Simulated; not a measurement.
# NiBr2F, r2SCAN: a self-consistent calculation at fixed positions

Program: an electronic-structure code (development build), plane waves with its own PAW datasets. The system is an isolated atom, molecule or cluster in a periodic box.

## Input

Lengths are in Å, energies in eV and positions fractional. Keys for the starting density, mixing and convergence are left out.

```yaml
crystal:
  lattice:
    - [17.028542, 0.0, 0.0]
    - [0.0, 17.028542, 0.0]
    - [0.0, 0.0, 17.028542]
  atoms:
    - { symbol: Ni, position: [0.5, 0.5, 0.5], spin: 2 }
    - { symbol: Br, position: [0.648868885, 0.5, 0.5] }
    - { symbol: Br, position: [0.425565557, 0.628924236, 0.5] }
    - { symbol: F, position: [0.450544242, 0.414340115, 0.5] }
kpoints:
  mp_grid: { grid: [1, 1, 1], shift: [0.0, 0.0, 0.0] }
magnetization:
  spin_polarized: true
scf:
  occupations: { method: gaussian, width: 0.0118 }
hamiltonian:
  pseudopotentials: { kind: paw }
  xc: r2scan
total_charge: 1
basis:
  ecutwfc: 500
```

## Result

- Free energy: -12229.9472 eV per cell, -3057.4868 eV per atom (its zero depends on the PAW datasets)
- Energy extrapolated to zero smearing: -12229.9472 eV per cell
- Valence electrons: 38
- k-points at the start of the run: 1 (the crystal's symmetry wasn't imposed)
- Spin: collinear
- Total spin moment of the cell: about 4.0 μB

Electrons near each atom are the smooth valence density's integral over a sphere (radii in Å: Ni 1.38, Br 1.40, F 0.96). The spheres may overlap, only waves up to 11 Å⁻¹ are summed, and the values aren't ionic charges. The spin moments are the program's own, from other spheres that don't overlap.

| Atom | Electrons | Spin moment, μB |
|---|---|---|
| Ni 1 | 17.53 | 1.70 |
| Br 2 | 5.73 | 0.62 |
| Br 3 | 5.73 | 0.62 |
| F 4 | 6.65 | 0.38 |

Long-wave Fourier components of the smooth valence density, as its integral over the cell times exp(-iG·r), in electrons:

| h k l | d, Å | Re | Im |
|---|---|---|---|
| 0 0 1 | 17.029 | -37.4 | 0.00 |
| 0 1 0 | 17.029 | -34.4 | 1.12 |
| 1 0 0 | 17.029 | -33.8 | 0.17 |
| 0 1 1 | 12.041 | 33.9 | -1.03 |
| 0 1 -1 | 12.041 | 33.9 | -1.03 |
| 1 0 1 | 12.041 | 33.3 | -0.13 |
| 1 0 -1 | 12.041 | 33.3 | -0.13 |
| 1 1 0 | 12.041 | 31.5 | -2.00 |
| 1 -1 0 | 12.041 | 29.6 | -0.58 |
| 1 1 1 | 9.831 | -31.0 | 1.85 |
| 1 1 -1 | 9.831 | -31.0 | 1.85 |
| 1 -1 1 | 9.831 | -29.3 | 0.59 |
| 1 -1 -1 | 9.831 | -29.3 | 0.59 |
| 0 0 2 | 8.514 | 35.8 | 0.00 |

This state isn't known to be the ground state.
